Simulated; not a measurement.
# Tm2Zn2Er2, PBE: a self-consistent calculation at fixed positions

Program: an electronic-structure code (development build), plane waves with its own PAW datasets. The cell is a known structure type with other elements put in, then strained and with its atoms displaced. It was generated, and needn't be a real material.

## Input

Lengths are in Å, energies in eV and positions fractional. Keys for the starting density, mixing and convergence are left out.

```yaml
crystal:
  lattice:
    - [2.401959, 3.973753, -0.038547]
    - [-2.362391, 3.950908, -0.046611]
    - [0.012968, -0.079063, 7.487217]
  atoms:
    - { symbol: Tm, position: [0.001894, 0.007753, 0.251181] }
    - { symbol: Tm, position: [0.985171, 0.997093, 0.747862] }
    - { symbol: Zn, position: [0.350581, 0.323234, 0.078924] }
    - { symbol: Zn, position: [0.670229, 0.660799, 0.550059] }
    - { symbol: Er, position: [0.332027, 0.328863, 0.462722] }
    - { symbol: Er, position: [0.664514, 0.665801, 0.970108] }
kpoints:
  mp_grid: { grid: [5, 5, 3], shift: [0.5, 0.5, 0.0] }
magnetization:
  spin_polarized: false
scf:
  occupations: { method: fermi_dirac }
  lower_state_search: "off"
hamiltonian:
  pseudopotentials: { kind: paw }
  xc: pbe
basis:
  ecutwfc: 420
```

## Result

- Free energy: -56633.2484 eV per cell, -9438.8747 eV per atom (its zero depends on the PAW datasets)
- Energy extrapolated to zero smearing: -56632.4042 eV per cell
- Valence electrons: 114
- k-points at the start of the run: 38
- Spin: not polarised

Electrons near each atom are the smooth valence density's integral over a sphere (radii in Å: Tm 1.40, Zn 1.40, Er 1.40). The spheres may overlap, only waves up to 11 Å⁻¹ are summed, and the values aren't ionic charges.

| Atom | Electrons |
|---|---|
| Tm 1 | 20.98 |
| Tm 2 | 20.96 |
| Zn 3 | 11.45 |
| Zn 4 | 11.42 |
| Er 5 | 20.19 |
| Er 6 | 20.14 |

Long-wave Fourier components of the smooth valence density, as its integral over the cell times exp(-iG·r), in electrons:

| h k l | d, Å | Re | Im |
|---|---|---|---|
| 0 0 1 | 7.486 | -1.06 | -2.81 |
| 1 0 0 | 4.101 | 8.79 | 1.99 |
| 0 1 0 | 4.065 | 10.2 | -1.34 |
| 1 1 0 | 3.962 | 9.64 | 0.59 |
| 0 0 2 | 3.743 | 7.63 | -0.21 |
| 1 0 -1 | 3.609 | 12.4 | 11.5 |
| 0 1 -1 | 3.594 | 13.6 | 12.0 |
| 1 0 1 | 3.584 | -15.0 | 14.4 |
| 0 1 1 | 3.552 | -13.2 | 13.3 |
| 1 1 -1 | 3.533 | -8.30 | -13.2 |
| 1 1 1 | 3.471 | 9.91 | -10.9 |
| 1 0 -2 | 2.776 | -48.1 | 0.88 |
| 0 1 -2 | 2.773 | -46.8 | 2.50 |
| 1 0 2 | 2.754 | -48.2 | 1.66 |

This state isn't known to be the ground state.
